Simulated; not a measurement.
# Te9Hf2In, r2SCAN: a self-consistent calculation at fixed positions

Program: an electronic-structure code (development build), plane waves with its own PAW datasets. The cell is a crystal's, with a point defect. It was generated, and needn't be a real material.

## Input

Lengths are in Å, energies in eV and positions fractional. Keys for the starting density, mixing and convergence are left out.

```yaml
crystal:
  lattice:
    - [3.927732, 0.00546, 0.070374]
    - [1.953912, -7.422526, 0.196363]
    - [-0.243121, 0.305403, -13.782881]
  atoms:
    - { symbol: Te, position: [0.66134, 0.676328, 0.753156] }
    - { symbol: Te, position: [0.342323, 0.314743, 0.248014] }
    - { symbol: Te, position: [0.215453, 0.586474, 0.566542] }
    - { symbol: Te, position: [0.802616, 0.42125, 0.071624] }
    - { symbol: Te, position: [0.802065, 0.425278, 0.439464] }
    - { symbol: Te, position: [0.217662, 0.568801, 0.936811] }
    - { symbol: Hf, position: [0.320024, 0.374267, 0.751963] }
    - { symbol: Hf, position: [0.685313, 0.625721, 0.251417] }
    - { symbol: Te, position: [0.936559, 0.133316, 0.8481] }
    - { symbol: In, position: [0.063058, 0.861176, 0.34705] }
    - { symbol: Te, position: [0.071643, 0.854043, 0.147766] }
    - { symbol: Te, position: [0.938498, 0.140342, 0.649152] }
kpoints:
  mp_grid: { grid: [5, 3, 2], shift: [0.0, 0.0, 0.5] }
magnetization:
  spin_polarized: false
scf:
  occupations: { method: fermi_dirac }
  lower_state_search: "off"
hamiltonian:
  pseudopotentials: { kind: paw }
  xc: r2scan
basis:
  ecutwfc: 500
```

## Result

- Free energy: -100035.1802 eV per cell, -8336.2650 eV per atom (its zero depends on the PAW datasets)
- Energy extrapolated to zero smearing: -100035.1202 eV per cell
- Valence electrons: 209
- k-points at the start of the run: 15
- Spin: not polarised

Electrons near each atom are the smooth valence density's integral over a sphere (radii in Å: Te 1.40, Hf 1.40, In 1.40). The spheres may overlap, only waves up to 11 Å⁻¹ are summed, and the values aren't ionic charges.

| Atom | Electrons |
|---|---|
| Te 1 | 14.11 |
| Te 2 | 14.08 |
| Te 3 | 14.05 |
| Te 4 | 14.06 |
| Te 5 | 14.07 |
| Te 6 | 14.06 |
| Hf 7 | 23.87 |
| Hf 8 | 23.87 |
| Te 9 | 14.10 |
| In 10 | 11.45 |
| Te 11 | 14.16 |
| Te 12 | 14.14 |

Long-wave Fourier components of the smooth valence density, as its integral over the cell times exp(-iG·r), in electrons:

| h k l | d, Å | Re | Im |
|---|---|---|---|
| 0 0 1 | 13.766 | 2.20 | 2.21 |
| 0 1 0 | 7.420 | -61.6 | -1.60 |
| 0 0 2 | 6.883 | -54.2 | -3.62 |
| 0 1 -1 | 6.655 | -30.2 | -0.98 |
| 0 1 1 | 6.415 | 31.2 | 2.04 |
| 0 1 -2 | 5.160 | -0.51 | 2.11 |
| 0 1 2 | 4.939 | 2.75 | 0.08 |
| 0 0 3 | 4.589 | -5.40 | 0.54 |
| 0 1 -3 | 3.982 | 18.1 | -1.63 |
| 0 1 3 | 3.828 | -16.9 | 0.96 |
| 1 0 0 | 3.799 | 22.5 | -0.11 |
| 1 1 0 | 3.792 | 21.1 | -1.43 |
| 0 2 0 | 3.710 | 2.35 | -2.93 |
| 1 1 -1 | 3.699 | 20.2 | -1.50 |

This state isn't known to be the ground state.
